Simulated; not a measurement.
# NdSb2Rh2, r2SCAN: a self-consistent calculation at fixed positions

Program: an electronic-structure code (development build), plane waves with its own PAW datasets. The cell is a known structure type with other elements put in, then strained and with its atoms displaced. It was generated, and needn't be a real material.

## Input

Lengths are in Å, energies in eV and positions fractional. Keys for the starting density, mixing and convergence are left out.

```yaml
crystal:
  lattice:
    - [0.000511, 4.420374, -0.007827]
    - [4.421346, 0.000511, 0.016375]
    - [2.19078, 2.220074, -5.448875]
  atoms:
    - { symbol: Nd, position: [0.9689, 0.015475, 0.022127] }
    - { symbol: Sb, position: [0.429965, 0.370679, 0.225199] }
    - { symbol: Sb, position: [0.626759, 0.608184, 0.735916] }
    - { symbol: Rh, position: [0.774448, 0.249691, 0.492634] }
    - { symbol: Rh, position: [0.263781, 0.739231, 0.507692] }
kpoints:
  mp_grid: { grid: [5, 5, 4], shift: [0.0, 0.5, 0.0] }
magnetization:
  spin_polarized: false
scf:
  occupations: { method: fermi_dirac, width: 0.0176 }
  lower_state_search: standard
hamiltonian:
  pseudopotentials: { kind: paw }
  xc: r2scan
basis:
  ecutwfc: 500
```

## Result

- Free energy: -33174.3234 eV per cell, -6634.8647 eV per atom (its zero depends on the PAW datasets)
- Energy extrapolated to zero smearing: -33174.3099 eV per cell
- Valence electrons: 78
- k-points at the start of the run: 51
- Spin: not polarised

Electrons near each atom are the smooth valence density's integral over a sphere (radii in Å: Nd 1.40, Sb 1.40, Rh 1.40). The spheres may overlap, only waves up to 11 Å⁻¹ are summed, and the values aren't ionic charges.

| Atom | Electrons |
|---|---|
| Nd 1 | 11.50 |
| Sb 2 | 13.40 |
| Sb 3 | 13.47 |
| Rh 4 | 16.39 |
| Rh 5 | 16.39 |

Long-wave Fourier components of the smooth valence density, as its integral over the cell times exp(-iG·r), in electrons:

| h k l | d, Å | Re | Im |
|---|---|---|---|
| 0 0 1 | 5.453 | -17.9 | -1.37 |
| 0 1 0 | 4.108 | -8.09 | -2.02 |
| 1 0 1 | 4.102 | -4.00 | 1.26 |
| 1 0 0 | 4.092 | -7.99 | 4.82 |
| 0 1 1 | 4.087 | -6.88 | -5.02 |
| 1 1 1 | 3.126 | 2.68 | 1.85 |
| 1 -1 0 | 3.126 | 2.12 | 1.04 |
| 0 1 -1 | 2.818 | 18.6 | -0.32 |
| 1 0 2 | 2.813 | 17.7 | 0.54 |
| 1 0 -1 | 2.803 | 12.8 | -0.56 |
| 0 1 2 | 2.798 | 17.7 | 1.34 |
| 0 0 2 | 2.727 | 9.16 | -5.64 |
| 1 -1 1 | 2.721 | 23.5 | -1.98 |
| 1 1 0 | 2.715 | 28.5 | -1.48 |

This state isn't known to be the ground state.
